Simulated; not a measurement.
# MgBr2, r2SCAN: a self-consistent calculation at fixed positions

Program: an electronic-structure code (development build), plane waves with its own PAW datasets. The cell is a slab in vacuum. It was generated, and needn't be a real material.

## Input

Lengths are in Å, energies in eV and positions fractional. Keys for the starting density, mixing and convergence are left out.

```yaml
crystal:
  lattice:
    - [3.819196, 0.0, 0.0]
    - [-1.911054, -3.243718, 0.0]
    - [0.0, 0.0, 21.75030895]
  atoms:
    - { symbol: Mg, position: [0.002129, 0.006094, 0.39079905] }
    - { symbol: Br, position: [0.647119, 0.324585, 0.46544812] }
    - { symbol: Br, position: [0.314948, 0.648874, 0.60920095] }
kpoints:
  mp_grid: { grid: [6, 6, 1], shift: [0.0, 0.5, 0.0] }
magnetization:
  spin_polarized: false
scf:
  occupations: { method: cold, width: 0.0419 }
  lower_state_search: "off"
hamiltonian:
  pseudopotentials: { kind: paw }
  xc: r2scan
efield:
  axis: 3
  dipole_correction: true
basis:
  ecutwfc: 500
```

## Result

- Free energy: -7512.6059 eV per cell, -2504.2020 eV per atom (its zero depends on the PAW datasets)
- Energy extrapolated to zero smearing: -7512.6056 eV per cell
- Valence electrons: 24
- k-points at the start of the run: 18
- Spin: not polarised

Electrons near each atom are the smooth valence density's integral over a sphere (radii in Å: Mg 1.40, Br 1.40). The spheres may overlap, only waves up to 11 Å⁻¹ are summed, and the values aren't ionic charges.

| Atom | Electrons |
|---|---|
| Mg 1 | 8.68 |
| Br 2 | 6.07 |
| Br 3 | 5.76 |

Long-wave Fourier components of the smooth valence density, as its integral over the cell times exp(-iG·r), in electrons:

| h k l | d, Å | Re | Im |
|---|---|---|---|
| 0 0 1 | 21.750 | -19.7 | -3.31 |
| 0 0 2 | 10.875 | 9.09 | 5.60 |
| 0 0 3 | 7.250 | 2.26 | -6.30 |
| 0 0 4 | 5.438 | -9.29 | 5.33 |
| 0 0 5 | 4.350 | 9.96 | -3.09 |
| 0 0 6 | 3.625 | -5.54 | 0.49 |
| 1 -1 0 | 3.292 | 4.12 | 0.01 |
| 1 0 0 | 3.291 | 3.93 | -0.44 |
| 1 -1 1 | 3.255 | -5.25 | -4.69 |
| 1 -1 -1 | 3.255 | -0.60 | 5.85 |
| 1 0 1 | 3.253 | -0.26 | -5.12 |
| 1 0 -1 | 3.253 | -5.08 | 4.74 |
| 0 1 0 | 3.244 | 3.80 | -0.60 |
| 0 1 1 | 3.208 | -5.13 | -4.37 |

This state isn't known to be the ground state.
